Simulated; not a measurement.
# CdTl2Se2F6, a composed functional: a self-consistent calculation at fixed positions

Program: an electronic-structure code (development build), plane waves with its own PAW datasets. The cell is a known structure type with other elements put in, at an estimated volume. It was generated, and needn't be a real material.

## Input

Lengths are in Å, energies in eV and positions fractional. Keys for the starting density, mixing and convergence are left out.

```yaml
crystal:
  lattice:
    - [5.570281, 0.0, 0.0]
    - [-2.785141, 4.824009, 0.0]
    - [-2.785141, 1.608003, 6.350923]
  atoms:
    - { symbol: Cd, position: [0.0, 0.0, 0.0] }
    - { symbol: Tl, position: [0.8038, 0.1962, 0.4113] }
    - { symbol: Tl, position: [0.1962, 0.8038, 0.5887] }
    - { symbol: Se, position: [0.62695, 0.37305, 0.88075] }
    - { symbol: Se, position: [0.37305, 0.62695, 0.11925] }
    - { symbol: F, position: [0.74441, 0.25559, 0.77203] }
    - { symbol: F, position: [0.74441, 0.71679, 0.77203] }
    - { symbol: F, position: [0.28321, 0.25559, 0.77203] }
    - { symbol: F, position: [0.25559, 0.74441, 0.22797] }
    - { symbol: F, position: [0.71679, 0.74441, 0.22797] }
    - { symbol: F, position: [0.25559, 0.28321, 0.22797] }
kpoints:
  mp_grid: { grid: [4, 4, 3], shift: [0.0, 0.0, 0.5] }
magnetization:
  spin_polarized: false
scf:
  occupations: { method: cold, width: 0.0699 }
  lower_state_search: "off"
hamiltonian:
  pseudopotentials: { kind: paw }
  xc: { exchange: { rpbe: 0.7, slater: 0.3 }, correlation: pbesol }
basis:
  ecutwfc: 420
```

## Result

- Free energy: -46609.1561 eV per cell, -4237.1960 eV per atom (its zero depends on the PAW datasets)
- Energy extrapolated to zero smearing: -46609.1568 eV per cell
- Valence electrons: 120
- k-points at the start of the run: 17
- Spin: not polarised

Electrons near each atom are the smooth valence density's integral over a sphere (radii in Å: Cd 1.40, Tl 1.40, Se 1.40, F 0.96). The spheres may overlap, only waves up to 11 Å⁻¹ are summed, and the values aren't ionic charges.

| Atom | Electrons |
|---|---|
| Cd 1 | 18.84 |
| Tl 2 | 11.26 |
| Tl 3 | 11.26 |
| Se 4 | 17.82 |
| Se 5 | 17.82 |
| F 6 | 6.87 |
| F 7 | 6.87 |
| F 8 | 6.87 |
| F 9 | 6.87 |
| F 10 | 6.87 |
| F 11 | 6.87 |

Long-wave Fourier components of the smooth valence density, as its integral over the cell times exp(-iG·r), in electrons:

| h k l | d, Å | Re | Im |
|---|---|---|---|
| 0 0 1 | 6.351 | 25.8 | 0.00 |
| 0 1 0 | 4.676 | 1.30 | 0.00 |
| 1 0 0 | 4.676 | 1.30 | 0.00 |
| 1 -1 -1 | 4.676 | 1.28 | 0.00 |
| 0 1 1 | 4.304 | 12.7 | 0.00 |
| 1 0 -1 | 4.304 | 12.7 | 0.00 |
| 1 -1 0 | 4.304 | 12.7 | 0.00 |
| 0 1 -1 | 3.389 | -16.9 | 0.00 |
| 1 0 1 | 3.389 | -16.9 | 0.00 |
| 1 -1 -2 | 3.389 | -16.9 | 0.00 |
| 0 0 2 | 3.175 | -9.33 | 0.00 |
| 0 1 2 | 2.990 | 46.7 | 0.00 |
| 1 0 -2 | 2.990 | 46.7 | 0.00 |
| 1 -1 1 | 2.990 | 46.7 | 0.00 |

This state isn't known to be the ground state.
